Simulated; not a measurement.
# AuNaCr4O8, r2SCAN: a self-consistent calculation at fixed positions

Program: an electronic-structure code (development build), plane waves with its own PAW datasets. The cell is a known structure type with other elements put in, then strained and with its atoms displaced. It was generated, and needn't be a real material.

## Input

Lengths are in Å, energies in eV and positions fractional. Keys for the starting density, mixing and convergence are left out.

```yaml
crystal:
  lattice:
    - [0.088458, 5.04928, 0.044872]
    - [5.075451, 0.088458, 0.143302]
    - [2.396261, 2.510723, -6.34225]
  atoms:
    - { symbol: Au, position: [0.994689, 0.998855, 0.988423] }
    - { symbol: Na, position: [0.502342, 0.495798, 0.009758] }
    - { symbol: Cr, position: [0.602072, 0.130382, 0.767701] }
    - { symbol: Cr, position: [0.121036, 0.615043, 0.757502] }
    - { symbol: Cr, position: [0.376361, 0.886629, 0.228515] }
    - { symbol: Cr, position: [0.900174, 0.38379, 0.241857] }
    - { symbol: O, position: [0.360461, 0.363272, 0.291375] }
    - { symbol: O, position: [0.661854, 0.655433, 0.690534] }
    - { symbol: O, position: [0.252137, 0.255379, 0.484298] }
    - { symbol: O, position: [0.731213, 0.72875, 0.515723] }
    - { symbol: O, position: [0.226783, 0.225892, 0.001391] }
    - { symbol: O, position: [0.238828, 0.760753, 0.997615] }
    - { symbol: O, position: [0.733915, 0.765402, 0.006491] }
    - { symbol: O, position: [0.763585, 0.239167, 0.000132] }
kpoints:
  mp_grid: { grid: [4, 4, 3], shift: [0.0, 0.0, 0.0] }
magnetization:
  spin_polarized: false
scf:
  occupations: { method: methfessel_paxton, width: 0.2039 }
  lower_state_search: "off"
hamiltonian:
  pseudopotentials: { kind: paw }
  xc: r2scan
basis:
  ecutwfc: 500
```

## Result

- Free energy: -32693.2226 eV per cell, -2335.2302 eV per atom (its zero depends on the PAW datasets)
- Energy extrapolated to zero smearing: -32693.2226 eV per cell
- Valence electrons: 132
- k-points at the start of the run: 26
- Spin: not polarised

Electrons near each atom are the smooth valence density's integral over a sphere (radii in Å: Au 1.40, Na 1.40, Cr 1.40, O 0.95). The spheres may overlap, only waves up to 11 Å⁻¹ are summed, and the values aren't ionic charges.

| Atom | Electrons |
|---|---|
| Au 1 | 20.90 |
| Na 2 | 10.86 |
| Cr 3 | 12.84 |
| Cr 4 | 12.75 |
| Cr 5 | 12.87 |
| Cr 6 | 12.76 |
| O 7 | 6.07 |
| O 8 | 6.41 |
| O 9 | 5.96 |
| O 10 | 6.36 |
| O 11 | 5.97 |
| O 12 | 6.01 |
| O 13 | 5.94 |
| O 14 | 6.07 |

Long-wave Fourier components of the smooth valence density, as its integral over the cell times exp(-iG·r), in electrons:

| h k l | d, Å | Re | Im |
|---|---|---|---|
| 0 0 1 | 6.428 | 37.4 | 0.33 |
| 0 1 0 | 4.808 | 1.58 | -0.73 |
| 1 0 0 | 4.724 | 1.88 | -1.39 |
| 1 0 1 | 4.671 | 0.65 | 0.01 |
| 0 1 1 | 4.626 | 5.09 | 0.75 |
| 1 1 1 | 3.638 | -1.51 | 0.91 |
| 1 -1 0 | 3.516 | -1.44 | -0.06 |
| 0 1 -1 | 3.367 | 17.9 | -1.47 |
| 1 0 -1 | 3.293 | 15.0 | -0.36 |
| 1 0 2 | 3.240 | 13.5 | 5.52 |
| 1 1 0 | 3.240 | 3.12 | -1.25 |
| 0 0 2 | 3.214 | 1.08 | -0.70 |
| 0 1 2 | 3.184 | 19.2 | 3.41 |
| 1 -1 1 | 3.122 | 5.80 | 0.82 |

This state isn't known to be the ground state.
